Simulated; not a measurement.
# Al2S8P2, r2SCAN: a self-consistent calculation at fixed positions

Program: an electronic-structure code (development build), plane waves with its own PAW datasets. The cell is a known structure type with other elements put in, at an estimated volume, with no exact symmetry. It was generated, and needn't be a real material.

## Input

Lengths are in Å, energies in eV and positions fractional. Keys for the starting density, mixing and convergence are left out.

```yaml
crystal:
  lattice:
    - [5.46473505, 0.01700265, 0.00973884]
    - [0.01718394, 5.54763786, -0.0047958]
    - [0.01571055, -0.00765445, 8.79111598]
  atoms:
    - { symbol: Al, position: [0.457645, 0.978165, 0.509307] }
    - { symbol: S, position: [0.19158, 0.266619, 0.12805] }
    - { symbol: S, position: [0.840688, 0.744143, 0.120867] }
    - { symbol: S, position: [0.197457, 0.724438, 0.847074] }
    - { symbol: S, position: [0.8229, 0.223795, 0.892079] }
    - { symbol: Al, position: [0.026105, 0.013345, 0.9773] }
    - { symbol: S, position: [0.737118, 0.760979, 0.609218] }
    - { symbol: S, position: [0.249372, 0.212607, 0.633331] }
    - { symbol: S, position: [0.792685, 0.225932, 0.373292] }
    - { symbol: S, position: [0.220376, 0.803825, 0.372244] }
    - { symbol: P, position: [0.029291, 0.53001, 0.019792] }
    - { symbol: P, position: [0.967515, 0.014688, 0.514686] }
kpoints:
  mp_grid: { grid: [4, 3, 2], shift: [0.0, 0.0, 0.5] }
magnetization:
  spin_polarized: false
scf:
  occupations: { method: fermi_dirac }
  lower_state_search: "off"
hamiltonian:
  pseudopotentials: { kind: paw }
  xc: r2scan
basis:
  ecutwfc: 500
```

## Result

- Free energy: -9847.8756 eV per cell, -820.6563 eV per atom (its zero depends on the PAW datasets)
- Energy extrapolated to zero smearing: -9847.8756 eV per cell
- Valence electrons: 64
- k-points at the start of the run: 12
- Spin: not polarised

Electrons near each atom are the smooth valence density's integral over a sphere (radii in Å: Al 1.40, S 1.32, P 1.39). The spheres may overlap, only waves up to 11 Å⁻¹ are summed, and the values aren't ionic charges.

| Atom | Electrons |
|---|---|
| Al 1 | 3.16 |
| S 2 | 5.71 |
| S 3 | 5.85 |
| S 4 | 5.53 |
| S 5 | 5.69 |
| Al 6 | 3.71 |
| S 7 | 5.53 |
| S 8 | 5.52 |
| S 9 | 5.52 |
| S 10 | 5.55 |
| P 11 | 5.92 |
| P 12 | 5.43 |

Long-wave Fourier components of the smooth valence density, as the integral over the cell of the density times exp(-iG·r), in electrons:

| h k l | d, Å | Re | Im |
|---|---|---|---|
| 0 0 1 | 8.791 | -0.37 | 0.27 |
| 0 1 0 | 5.548 | 6.61 | 0.19 |
| 1 0 0 | 5.465 | 16.5 | -1.41 |
| 0 1 -1 | 4.695 | -8.10 | -1.38 |
| 0 1 1 | 4.688 | -9.22 | 0.08 |
| 1 0 1 | 4.649 | 7.42 | -2.71 |
| 1 0 -1 | 4.634 | 5.94 | 1.11 |
| 0 0 2 | 4.396 | 8.21 | -0.95 |
| 1 1 0 | 3.905 | 0.31 | 0.23 |
| 1 -1 0 | 3.881 | 0.17 | 1.04 |
| 1 1 1 | 3.571 | -2.51 | 2.70 |
| 1 1 -1 | 3.567 | -2.49 | 2.71 |
| 1 -1 1 | 3.555 | -4.12 | 1.45 |
| 1 -1 -1 | 3.546 | -2.05 | -0.15 |

This state isn't known to be the ground state.
